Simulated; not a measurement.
# Si2As2Ta2, PBE: a self-consistent calculation at fixed positions

Program: an electronic-structure code (development build), plane waves with its own PAW datasets. The cell matches entry 9008349 of the Crystallography Open Database, at 1.008 times its volume per atom.

## Input

Lengths are in Å, energies in eV and positions fractional. Keys for the starting density, mixing and convergence are left out.

```yaml
crystal:
  lattice:
    - [3.507931, 0.0, 0.0]
    - [0.0, 3.507931, 0.0]
    - [0.0, 0.0, 7.877055]
  atoms:
    - { symbol: Si, position: [0.0, 0.0, 0.0] }
    - { symbol: Si, position: [0.5, 0.5, 0.0] }
    - { symbol: As, position: [0.5, 0.0, 0.609] }
    - { symbol: As, position: [0.0, 0.5, 0.391] }
    - { symbol: Ta, position: [0.5, 0.0, 0.256] }
    - { symbol: Ta, position: [0.0, 0.5, 0.744] }
kpoints:
  mp_grid: { grid: [5, 5, 3], shift: [0.5, 0.5, 0.5] }
magnetization:
  spin_polarized: false
scf:
  occupations: { method: gaussian, width: 0.0112 }
  lower_state_search: "off"
hamiltonian:
  pseudopotentials: { kind: paw }
  xc: pbe
basis:
  ecutwfc: 420
```

## Result

- Free energy: -30851.4689 eV per cell, -5141.9115 eV per atom (its zero depends on the PAW datasets)
- Energy extrapolated to zero smearing: -30851.4689 eV per cell
- Valence electrons: 64
- k-points at the start of the run: 12
- Spin: not polarised

Electrons near each atom are the smooth valence density's integral over a sphere (radii in Å: Si 1.40, As 1.40, Ta 1.40). The spheres may overlap, only waves up to 11 Å⁻¹ are summed, and the values aren't ionic charges.

| Atom | Electrons |
|---|---|
| Si 1 | 3.81 |
| Si 2 | 3.81 |
| As 3 | 14.29 |
| As 4 | 14.29 |
| Ta 5 | 11.32 |
| Ta 6 | 11.32 |

Long-wave Fourier components of the smooth valence density, as its integral over the cell times exp(-iG·r), in electrons:

| h k l | d, Å | Re | Im |
|---|---|---|---|
| 0 0 1 | 7.877 | -15.9 | 0.00 |
| 0 0 2 | 3.938 | -8.53 | 0.00 |
| 0 1 1 | 3.204 | 0.00 | -0.89 |
| 0 1 -1 | 3.204 | 0.00 | 0.89 |
| 1 0 1 | 3.204 | 0.00 | 0.89 |
| 1 0 -1 | 3.204 | 0.00 | -0.89 |
| 0 0 3 | 2.626 | 11.0 | 0.00 |
| 0 1 2 | 2.619 | 0.00 | -17.1 |
| 0 1 -2 | 2.619 | 0.00 | 17.1 |
| 1 0 2 | 2.619 | 0.00 | 17.1 |
| 1 0 -2 | 2.619 | 0.00 | -17.1 |
| 1 1 0 | 2.481 | -26.5 | 0.00 |
| 1 -1 0 | 2.481 | -26.5 | 0.00 |
| 1 1 1 | 2.366 | 14.1 | 0.00 |

This state isn't known to be the ground state.
